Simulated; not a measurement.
# O3VNa, PBE: a self-consistent calculation at fixed positions

Program: an electronic-structure code (development build), plane waves with its own PAW datasets. The cell is a crystal's, with a point defect. It was generated, and needn't be a real material.

## Input

Lengths are in Å, energies in eV and positions fractional. Keys for the starting density, mixing and convergence are left out.

```yaml
crystal:
  lattice:
    - [3.82734, -0.037392, 0.014826]
    - [-0.037392, 3.815566, 0.009127]
    - [0.014826, 0.009127, 3.803777]
  atoms:
    - { symbol: O, position: [0.487362, 0.547034, 0.973507] }
    - { symbol: O, position: [0.00417, 0.489911, 0.481995] }
    - { symbol: O, position: [0.511703, 0.009155, 0.454642] }
    - { symbol: V, position: [0.476524, 0.537564, 0.483258] }
    - { symbol: Na, position: [0.995083, 0.913906, 0.043493] }
kpoints:
  mp_grid: { grid: [5, 5, 5], shift: [0.0, 0.0, 0.0] }
magnetization:
  spin_polarized: false
scf:
  occupations: { method: fermi_dirac }
  lower_state_search: "off"
hamiltonian:
  pseudopotentials: { kind: paw }
  xc: pbe
basis:
  ecutwfc: 420
```

## Result

- Free energy: -6104.1883 eV per cell, -1220.8377 eV per atom (its zero depends on the PAW datasets)
- Energy extrapolated to zero smearing: -6104.1825 eV per cell
- Valence electrons: 40
- k-points at the start of the run: 63
- Spin: not polarised

Electrons near each atom are the smooth valence density's integral over a sphere (radii in Å: O 0.95, V 1.40, Na 1.40). The spheres may overlap, only waves up to 11 Å⁻¹ are summed, and the values aren't ionic charges.

| Atom | Electrons |
|---|---|
| O 1 | 5.68 |
| O 2 | 5.67 |
| O 3 | 5.67 |
| V 4 | 13.59 |
| Na 5 | 8.39 |

Long-wave Fourier components of the smooth valence density, as the integral over the cell of the density times exp(-iG·r), in electrons:

| h k l | d, Å | Re | Im |
|---|---|---|---|
| 1 0 0 | 3.827 | -7.07 | -1.35 |
| 0 1 0 | 3.815 | -7.74 | 6.85 |
| 0 0 1 | 3.804 | -7.20 | -4.10 |
| 1 -1 0 | 2.729 | 8.09 | 1.74 |
| 1 0 1 | 2.708 | 9.30 | -0.15 |
| 0 1 1 | 2.700 | 9.47 | 0.98 |
| 1 0 -1 | 2.687 | 9.14 | 1.77 |
| 0 1 -1 | 2.687 | 7.88 | 5.15 |
| 1 1 0 | 2.676 | 8.54 | 2.29 |
| 1 -1 1 | 2.219 | 8.20 | -4.28 |
| 1 -1 -1 | 2.215 | 9.49 | -4.13 |
| 1 1 1 | 2.198 | 9.30 | 2.44 |
| 1 1 -1 | 2.179 | 7.22 | 2.55 |
| 2 0 0 | 1.913 | 18.6 | 1.72 |

This state isn't known to be the ground state.
